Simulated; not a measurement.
# Cd2Ni2, PBE: a self-consistent calculation at fixed positions

Program: an electronic-structure code (development build), plane waves with its own PAW datasets. The cell is a known structure type with other elements put in, then strained and with its atoms displaced. It was generated, and needn't be a real material.

## Input

Lengths are in Å, energies in eV and positions fractional. Keys for the starting density, mixing and convergence are left out.

```yaml
crystal:
  lattice:
    - [4.290639, 0.006785, 0.012841]
    - [-2.139443, 3.720465, -0.004306]
    - [0.016058, 0.003053, 5.344309]
  atoms:
    - { symbol: Cd, position: [0.357216, 0.663968, 0.224573] }
    - { symbol: Cd, position: [0.643396, 0.301348, 0.730008] }
    - { symbol: Ni, position: [0.013769, 0.007197, 0.991386] }
    - { symbol: Ni, position: [0.093102, 0.04999, 0.557045] }
kpoints:
  mp_grid: { grid: [5, 5, 4], shift: [0.5, 0.0, 0.5] }
magnetization:
  spin_polarized: false
scf:
  occupations: { method: gaussian, width: 0.104 }
  lower_state_search: "off"
hamiltonian:
  pseudopotentials: { kind: paw }
  xc: pbe
basis:
  ecutwfc: 420
```

## Result

- Free energy: -28186.1081 eV per cell, -7046.5270 eV per atom (its zero depends on the PAW datasets)
- Energy extrapolated to zero smearing: -28186.0985 eV per cell
- Valence electrons: 76
- k-points at the start of the run: 50
- Spin: not polarised

Electrons near each atom are the smooth valence density's integral over a sphere (radii in Å: Cd 1.40, Ni 1.38). The spheres may overlap, only waves up to 11 Å⁻¹ are summed, and the values aren't ionic charges.

| Atom | Electrons |
|---|---|
| Cd 1 | 18.63 |
| Cd 2 | 18.79 |
| Ni 3 | 17.34 |
| Ni 4 | 17.49 |

Long-wave Fourier components of the smooth valence density, as its integral over the cell times exp(-iG·r), in electrons:

| h k l | d, Å | Re | Im |
|---|---|---|---|
| 0 0 1 | 5.344 | 1.61 | 6.72 |
| 0 1 0 | 3.724 | 16.3 | -6.69 |
| 1 0 0 | 3.723 | 8.25 | -9.51 |
| 1 -1 0 | 3.713 | 15.5 | -3.08 |
| 1 0 1 | 3.063 | -15.6 | 7.67 |
| 0 1 1 | 3.057 | 26.7 | 14.8 |
| 1 -1 1 | 3.056 | 26.7 | 9.09 |
| 0 1 -1 | 3.054 | -24.9 | -1.16 |
| 1 0 -1 | 3.046 | 20.9 | -1.86 |
| 1 -1 -1 | 3.042 | -23.6 | 3.60 |
| 0 0 2 | 2.672 | -1.39 | -14.0 |
| 1 0 2 | 2.177 | 25.8 | -7.14 |
| 1 -1 2 | 2.174 | 27.0 | -6.92 |
| 0 1 2 | 2.172 | 25.3 | -5.41 |

This state isn't known to be the ground state.
